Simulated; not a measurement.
# NBa2H, r2SCAN: a self-consistent calculation at fixed positions

Program: an electronic-structure code (development build), plane waves with its own PAW datasets. The cell is strained, with displaced atoms. It was generated, and needn't be a real material.

## Input

Lengths are in Å, energies in eV and positions fractional. Keys for the starting density, mixing and convergence are left out.

```yaml
crystal:
  lattice:
    - [4.094536, -0.0056, -0.001979]
    - [-2.052118, 3.540834, -0.003796]
    - [-0.000125, -2.368061, 6.950329]
  atoms:
    - { symbol: "N", position: [0.495242, 0.976773, 0.483157] }
    - { symbol: Ba, position: [0.236798, 0.481854, 0.71143] }
    - { symbol: Ba, position: [0.725106, 0.527968, 0.285343] }
    - { symbol: H, position: [0.980717, 0.000166, 0.003626] }
kpoints:
  mp_grid: { grid: [5, 5, 3], shift: [0.0, 0.0, 0.0] }
magnetization:
  spin_polarized: false
scf:
  occupations: { method: fermi_dirac }
  lower_state_search: "off"
hamiltonian:
  pseudopotentials: { kind: paw }
  xc: r2scan
basis:
  ecutwfc: 500
```

## Result

- Free energy: -12332.2522 eV per cell, -3083.0631 eV per atom (its zero depends on the PAW datasets)
- Energy extrapolated to zero smearing: -12332.2521 eV per cell
- Valence electrons: 26
- k-points at the start of the run: 38
- Spin: not polarised

Electrons near each atom are the smooth valence density's integral over a sphere (radii in Å: N 1.02, Ba 1.40, H 0.66). The spheres may overlap, only waves up to 11 Å⁻¹ are summed, and the values aren't ionic charges.

| Atom | Electrons |
|---|---|
| N 1 | 4.67 |
| Ba 2 | 7.39 |
| Ba 3 | 7.43 |
| H 4 | 0.60 |

Long-wave Fourier components of the smooth valence density, as its integral over the cell times exp(-iG·r), in electrons:

| h k l | d, Å | Re | Im |
|---|---|---|---|
| 0 0 1 | 6.947 | -7.57 | -0.62 |
| 1 -1 0 | 3.498 | -1.57 | 0.82 |
| 0 1 -1 | 3.490 | -2.38 | -0.20 |
| 1 0 0 | 3.489 | -3.47 | -0.02 |
| 0 0 2 | 3.474 | -2.96 | 0.64 |
| 1 -1 1 | 3.359 | -3.37 | -1.27 |
| 1 0 -1 | 3.354 | -3.15 | -1.04 |
| 0 1 0 | 3.347 | -3.40 | 0.82 |
| 1 -1 -1 | 2.932 | 10.3 | 0.17 |
| 0 1 -2 | 2.931 | 10.7 | -0.50 |
| 1 0 1 | 2.925 | 10.8 | 1.38 |
| 1 -1 2 | 2.703 | -0.94 | 0.02 |
| 1 0 -2 | 2.701 | 0.21 | 0.92 |
| 0 1 1 | 2.694 | -0.35 | -0.81 |

This state isn't known to be the ground state.
